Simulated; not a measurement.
# BCl, a composed functional: a self-consistent calculation at fixed positions

Program: an electronic-structure code (development build), plane waves with its own PAW datasets. The cell is a known structure type with other elements put in, at an estimated volume. It was generated, and needn't be a real material.

## Input

Lengths are in Å, energies in eV and positions fractional. Keys for the starting density, mixing and convergence are left out.

```yaml
crystal:
  lattice:
    - [0.0, 2.544864, 2.544864]
    - [2.544864, 0.0, 2.544864]
    - [2.544864, 2.544864, 0.0]
  atoms:
    - { symbol: B, position: [0.0, 0.0, 0.0] }
    - { symbol: Cl, position: [0.25, 0.25, 0.25] }
kpoints:
  mp_grid: { grid: [6, 6, 6], shift: [0.0, 0.0, 0.0] }
magnetization:
  spin_polarized: false
scf:
  occupations: { method: cold, width: 0.0153 }
  lower_state_search: "off"
hamiltonian:
  pseudopotentials: { kind: paw }
  xc: { exchange: b88, correlation: pbe }
basis:
  ecutwfc: 420
```

## Result

- Free energy: -1235.7816 eV per cell, -617.8908 eV per atom (its zero depends on the PAW datasets)
- Energy extrapolated to zero smearing: -1235.7816 eV per cell
- Valence electrons: 10
- k-points at the start of the run: 16
- Spin: not polarised

Electrons near each atom are the smooth valence density's integral over a sphere (radii in Å: B 1.15, Cl 1.28). The spheres may overlap, only waves up to 11 Å⁻¹ are summed, and the values aren't ionic charges.

| Atom | Electrons |
|---|---|
| B 1 | 2.37 |
| Cl 2 | 6.28 |

Long-wave Fourier components of the smooth valence density, as its integral over the cell times exp(-iG·r), in electrons:

| h k l | d, Å | Re | Im |
|---|---|---|---|
| 0 0 1 | 2.939 | 1.20 | -3.34 |
| 0 1 0 | 2.939 | 1.20 | -3.34 |
| 1 0 0 | 2.939 | 1.20 | -3.34 |
| 1 1 1 | 2.939 | 1.20 | 3.34 |
| 0 1 1 | 2.545 | -1.70 | 0.00 |
| 1 0 1 | 2.545 | -1.70 | 0.00 |
| 1 1 0 | 2.545 | -1.70 | 0.00 |
| 0 1 -1 | 1.800 | 1.18 | 0.00 |
| 1 0 -1 | 1.800 | 1.18 | 0.00 |
| 1 1 2 | 1.800 | 1.18 | 0.00 |
| 1 2 1 | 1.800 | 1.18 | 0.00 |
| 1 -1 0 | 1.800 | 1.18 | 0.00 |
| 2 1 1 | 1.800 | 1.18 | 0.00 |
| 0 1 2 | 1.535 | 0.06 | 0.30 |

This state isn't known to be the ground state.
